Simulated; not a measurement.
# Y3Mo2Si4C2, a composed functional: a self-consistent calculation at fixed positions

Program: an electronic-structure code (development build), plane waves with its own PAW datasets. The cell is a crystal's, with a point defect. It was generated, and needn't be a real material.

## Input

Lengths are in Å, energies in eV and positions fractional. Keys for the starting density, mixing and convergence are left out.

```yaml
crystal:
  lattice:
    - [7.179017, -0.108549, 0.007966]
    - [-0.108549, 7.089949, 0.111205]
    - [0.004808, 0.067118, 4.064994]
  atoms:
    - { symbol: "Y", position: [0.177144, 0.670646, 0.557386] }
    - { symbol: "Y", position: [0.332527, 0.171807, 0.560206] }
    - { symbol: "Y", position: [0.660672, 0.800504, 0.506588] }
    - { symbol: Mo, position: [0.019414, 0.971958, 0.986169] }
    - { symbol: Mo, position: [0.50544, 0.49863, 0.018125] }
    - { symbol: Si, position: [0.64398, 0.122735, 0.956688] }
    - { symbol: Si, position: [0.857411, 0.59929, 0.091202] }
    - { symbol: Si, position: [0.360389, 0.895438, 0.018128] }
    - { symbol: Si, position: [0.172829, 0.348744, 0.988951] }
    - { symbol: C, position: [0.989658, 0.017206, 0.522962] }
    - { symbol: C, position: [0.466867, 0.505784, 0.468153] }
kpoints:
  mp_grid: { grid: [3, 3, 5], shift: [0.5, 0.5, 0.0] }
magnetization:
  spin_polarized: false
scf:
  occupations: { method: gaussian, width: 0.1282 }
  lower_state_search: "off"
hamiltonian:
  pseudopotentials: { kind: paw }
  xc:
    exchange: { pbe: { weight: 1.0, kappa: 0.766, mu: 0.1104 } }
    correlation: lyp
basis:
  ecutwfc: 420
```

## Result

- Free energy: -24049.1730 eV per cell, -2186.2885 eV per atom (its zero depends on the PAW datasets)
- Energy extrapolated to zero smearing: -24049.1352 eV per cell
- Valence electrons: 85
- k-points at the start of the run: 23
- Spin: not polarised

Electrons near each atom are the smooth valence density's integral over a sphere (radii in Å: Y 1.40, Mo 1.40, Si 1.40, C 1.06). The spheres may overlap, only waves up to 11 Å⁻¹ are summed, and the values aren't ionic charges.

| Atom | Electrons |
|---|---|
| Y 1 | 9.02 |
| Y 2 | 9.20 |
| Y 3 | 9.02 |
| Mo 4 | 12.88 |
| Mo 5 | 12.97 |
| Si 6 | 3.11 |
| Si 7 | 3.21 |
| Si 8 | 3.55 |
| Si 9 | 3.37 |
| C 10 | 3.69 |
| C 11 | 3.91 |

Long-wave Fourier components of the smooth valence density, as its integral over the cell times exp(-iG·r), in electrons:

| h k l | d, Å | Re | Im |
|---|---|---|---|
| 1 0 0 | 7.176 | -6.06 | -10.5 |
| 0 1 0 | 7.085 | 3.01 | 9.62 |
| 1 -1 0 | 5.120 | 25.8 | -3.23 |
| 1 1 0 | 4.967 | 12.6 | 5.14 |
| 0 0 1 | 4.063 | 1.16 | 4.39 |
| 2 0 0 | 3.588 | 11.2 | -6.22 |
| 0 1 1 | 3.575 | -0.77 | -1.01 |
| 0 2 0 | 3.542 | 11.2 | -4.27 |
| 1 0 1 | 3.541 | 7.29 | 5.97 |
| 1 0 -1 | 3.531 | -1.09 | 2.24 |
| 0 1 -1 | 3.477 | -2.37 | -8.31 |
| 2 -1 0 | 3.241 | -10.7 | 1.65 |
| 1 -1 -1 | 3.216 | 7.24 | -2.71 |
| 1 -2 0 | 3.216 | 8.66 | 0.44 |

This state isn't known to be the ground state.
